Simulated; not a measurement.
# La2Cu2, r2SCAN: a self-consistent calculation at fixed positions

Program: an electronic-structure code (development build), plane waves with its own PAW datasets. The cell is a known structure type with other elements put in, at an estimated volume. It was generated, and needn't be a real material.

## Input

Lengths are in Å, energies in eV and positions fractional. Keys for the starting density, mixing and convergence are left out.

```yaml
crystal:
  lattice:
    - [3.644263, 0.0, 0.0]
    - [0.0, 7.288526, 0.0]
    - [0.0, 0.0, 3.644263]
  atoms:
    - { symbol: La, position: [0.5, 0.25, 0.5] }
    - { symbol: La, position: [0.5, 0.75, 0.5] }
    - { symbol: Cu, position: [0.0, 0.0, 0.0] }
    - { symbol: Cu, position: [0.0, 0.5, 0.0] }
kpoints:
  mp_grid: { grid: [5, 3, 5], shift: [0.5, 0.5, 0.5] }
magnetization:
  spin_polarized: true
  magnetic_field: 18.41
scf:
  occupations: { method: gaussian, width: 0.2222 }
hamiltonian:
  pseudopotentials: { kind: paw }
  xc: r2scan
basis:
  ecutwfc: 500
```

## Result

- Free energy: -25792.3242 eV per cell, -6448.0811 eV per atom (its zero depends on the PAW datasets)
- Energy extrapolated to zero smearing: -25792.2885 eV per cell
- Valence electrons: 60
- k-points at the start of the run: 12
- Spin: collinear, with every site's spin moment under 0.01 μB

Electrons near each atom are the smooth valence density's integral over a sphere (radii in Å: La 1.40, Cu 1.40). The spheres may overlap, only waves up to 11 Å⁻¹ are summed, and the values aren't ionic charges.

| Atom | Electrons |
|---|---|
| La 1 | 8.34 |
| La 2 | 8.34 |
| Cu 3 | 18.37 |
| Cu 4 | 18.37 |

Long-wave Fourier components of the smooth valence density, as the integral over the cell of the density times exp(-iG·r), in electrons:

| h k l | d, Å | Re | Im |
|---|---|---|---|
| 0 0 1 | 3.644 | 21.1 | 0.00 |
| 0 2 0 | 3.644 | 21.1 | 0.00 |
| 1 0 0 | 3.644 | 21.1 | 0.00 |
| 0 2 1 | 2.577 | 32.8 | 0.00 |
| 0 2 -1 | 2.577 | 32.8 | 0.00 |
| 1 0 1 | 2.577 | 32.8 | 0.00 |
| 1 0 -1 | 2.577 | 32.8 | 0.00 |
| 1 2 0 | 2.577 | 32.8 | 0.00 |
| 1 -2 0 | 2.577 | 32.8 | 0.00 |
| 1 2 1 | 2.104 | 19.9 | 0.00 |
| 1 2 -1 | 2.104 | 19.9 | 0.00 |
| 1 -2 1 | 2.104 | 19.9 | 0.00 |
| 1 -2 -1 | 2.104 | 19.9 | 0.00 |
| 0 0 2 | 1.822 | 22.7 | 0.00 |

This state isn't known to be the ground state.
